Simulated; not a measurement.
# Dy10, PBE: a self-consistent calculation at fixed positions

Program: an electronic-structure code (development build), plane waves with its own PAW datasets. The cell is a slab in vacuum. It was generated, and needn't be a real material.

## Input

Lengths are in Å, energies in eV and positions fractional. Keys for the starting density, mixing and convergence are left out.

```yaml
crystal:
  lattice:
    - [5.82983, 0.0, 0.0]
    - [0.07991, 3.538913, 0.0]
    - [0.0, 0.0, 30.9598323]
  atoms:
    - { symbol: Dy, position: [0.267461, 0.595673, 0.27454929] }
    - { symbol: Dy, position: [0.249319, 0.871212, 0.38193387] }
    - { symbol: Dy, position: [0.272908, 0.468491, 0.49017297] }
    - { symbol: Dy, position: [0.259958, 0.913927, 0.58982561] }
    - { symbol: Dy, position: [0.229179, 0.388028, 0.67561082] }
    - { symbol: Dy, position: [0.759157, 0.06712, 0.31607114] }
    - { symbol: Dy, position: [0.771809, 0.426306, 0.4212239] }
    - { symbol: Dy, position: [0.730927, 0.916661, 0.52403928] }
    - { symbol: Dy, position: [0.762999, 0.388672, 0.62678631] }
    - { symbol: Dy, position: [0.764772, 0.895268, 0.72545071] }
kpoints:
  mp_grid: { grid: [3, 5, 1], shift: [0.0, 0.0, 0.0] }
magnetization:
  spin_polarized: false
scf:
  occupations: { method: fermi_dirac }
  lower_state_search: "off"
hamiltonian:
  pseudopotentials: { kind: paw }
  xc: pbe
efield:
  axis: 3
  dipole_correction: true
basis:
  ecutwfc: 420
```

## Result

- Free energy: -106016.5215 eV per cell, -10601.6521 eV per atom (its zero depends on the PAW datasets)
- Energy extrapolated to zero smearing: -106012.7176 eV per cell
- Valence electrons: 200
- k-points at the start of the run: 8
- Spin: not polarised

Electrons near each atom are the smooth valence density's integral over a sphere (radii in Å: Dy 1.40). The spheres may overlap, only waves up to 11 Å⁻¹ are summed, and the values aren't ionic charges.

| Atom | Electrons |
|---|---|
| Dy 1 | 17.87 |
| Dy 2 | 17.88 |
| Dy 3 | 17.91 |
| Dy 4 | 17.97 |
| Dy 5 | 17.97 |
| Dy 6 | 17.87 |
| Dy 7 | 17.89 |
| Dy 8 | 17.92 |
| Dy 9 | 17.95 |
| Dy 10 | 17.86 |

Long-wave Fourier components of the smooth valence density, as its integral over the cell times exp(-iG·r), in electrons:

| h k l | d, Å | Re | Im |
|---|---|---|---|
| 0 0 1 | 30.960 | -126 | 3.30 |
| 0 0 2 | 15.480 | -3.59 | -6.13 |
| 0 0 3 | 10.320 | 44.3 | 5.57 |
| 0 0 4 | 7.740 | 0.25 | -0.01 |
| 0 0 5 | 6.192 | -25.1 | -6.00 |
| 1 0 0 | 5.828 | 1.19 | -0.01 |
| 1 0 1 | 5.728 | -11.9 | 4.73 |
| 1 0 -1 | 5.728 | 13.8 | -2.56 |
| 1 0 2 | 5.455 | -9.46 | -2.16 |
| 1 0 -2 | 5.455 | -1.14 | -1.69 |
| 0 0 6 | 5.160 | -0.73 | 4.94 |
| 1 0 3 | 5.075 | 27.2 | -6.55 |
| 1 0 -3 | 5.075 | -11.6 | 5.26 |
| 1 0 4 | 4.656 | -5.94 | 11.1 |

This state isn't known to be the ground state.
